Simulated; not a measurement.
# S4Al2Cu2, a composed functional: a self-consistent calculation at fixed positions

Program: an electronic-structure code (development build), plane waves with its own PAW datasets. The cell is strained, with displaced atoms. It was generated, and needn't be a real material.

## Input

Lengths are in Å, energies in eV and positions fractional. Keys for the starting density, mixing and convergence are left out.

```yaml
crystal:
  lattice:
    - [-0.035163, 5.607274, -0.007498]
    - [5.356584, -0.035163, -0.102469]
    - [2.761212, 2.79341, -5.356124]
  atoms:
    - { symbol: S, position: [0.409778, 0.407361, 0.707895] }
    - { symbol: S, position: [0.622144, 0.039765, 0.309071] }
    - { symbol: S, position: [0.92587, 0.884417, 0.688799] }
    - { symbol: S, position: [0.174156, 0.630126, 0.269552] }
    - { symbol: Al, position: [0.484459, 0.505558, 0.96806] }
    - { symbol: Al, position: [0.28425, 0.774145, 0.444864] }
    - { symbol: Cu, position: [0.966382, 0.943405, 0.03755] }
    - { symbol: Cu, position: [0.753528, 0.266825, 0.514097] }
kpoints:
  mp_grid: { grid: [2, 2, 2], shift: [0, 0, 0] }
magnetization:
  spin_polarized: false
scf:
  occupations: { method: fermi_dirac }
hamiltonian:
  pseudopotentials: { kind: paw }
  xc: { exchange: pbe, correlation: pbe, exx: { coeff: 0.152 } }
basis:
  ecutwfc: 420
```

## Result

The hybrid ran on the mesh above. Its free energy and density were then corrected to a 4×4×4 mesh, by adding the change that a PBE run showed between the two meshes.

- Free energy: -17938.3442 eV per cell, -2242.2930 eV per atom (its zero depends on the PAW datasets)
- Valence electrons: 68
- k-points at the start of the run: 8
- Spin: not polarised

Electrons near each atom are the smooth valence density's integral over a sphere (radii in Å: S 1.32, Al 1.40, Cu 1.40). The spheres may overlap, only waves up to 11 Å⁻¹ are summed, and the values aren't ionic charges.

| Atom | Electrons |
|---|---|
| S 1 | 5.54 |
| S 2 | 5.57 |
| S 3 | 5.42 |
| S 4 | 5.65 |
| Al 5 | 1.96 |
| Al 6 | 3.35 |
| Cu 7 | 18.38 |
| Cu 8 | 18.66 |

Long-wave Fourier components of the smooth valence density, as the integral over the cell of the density times exp(-iG·r), in electrons:

| h k l | d, Å | Re | Im |
|---|---|---|---|
| 0 0 1 | 5.298 | -5.68 | -2.86 |
| 1 0 1 | 4.962 | 13.4 | -15.9 |
| 1 0 0 | 4.950 | 14.3 | 17.7 |
| 0 1 1 | 4.853 | 19.4 | 14.9 |
| 0 1 0 | 4.707 | 13.8 | -6.79 |
| 1 -1 0 | 3.897 | 0.28 | -1.63 |
| 1 1 1 | 3.847 | -1.01 | 8.49 |
| 1 -1 -1 | 3.178 | 27.3 | -7.33 |
| 1 1 2 | 3.158 | 29.2 | -13.5 |
| 1 -1 1 | 3.102 | 31.8 | 4.67 |
| 1 1 0 | 3.070 | 29.6 | 15.9 |
| 0 1 2 | 3.001 | 10.7 | -15.9 |
| 1 0 2 | 2.993 | 17.0 | 9.72 |
| 1 0 -1 | 2.984 | 14.7 | -8.88 |

This state isn't known to be the ground state.
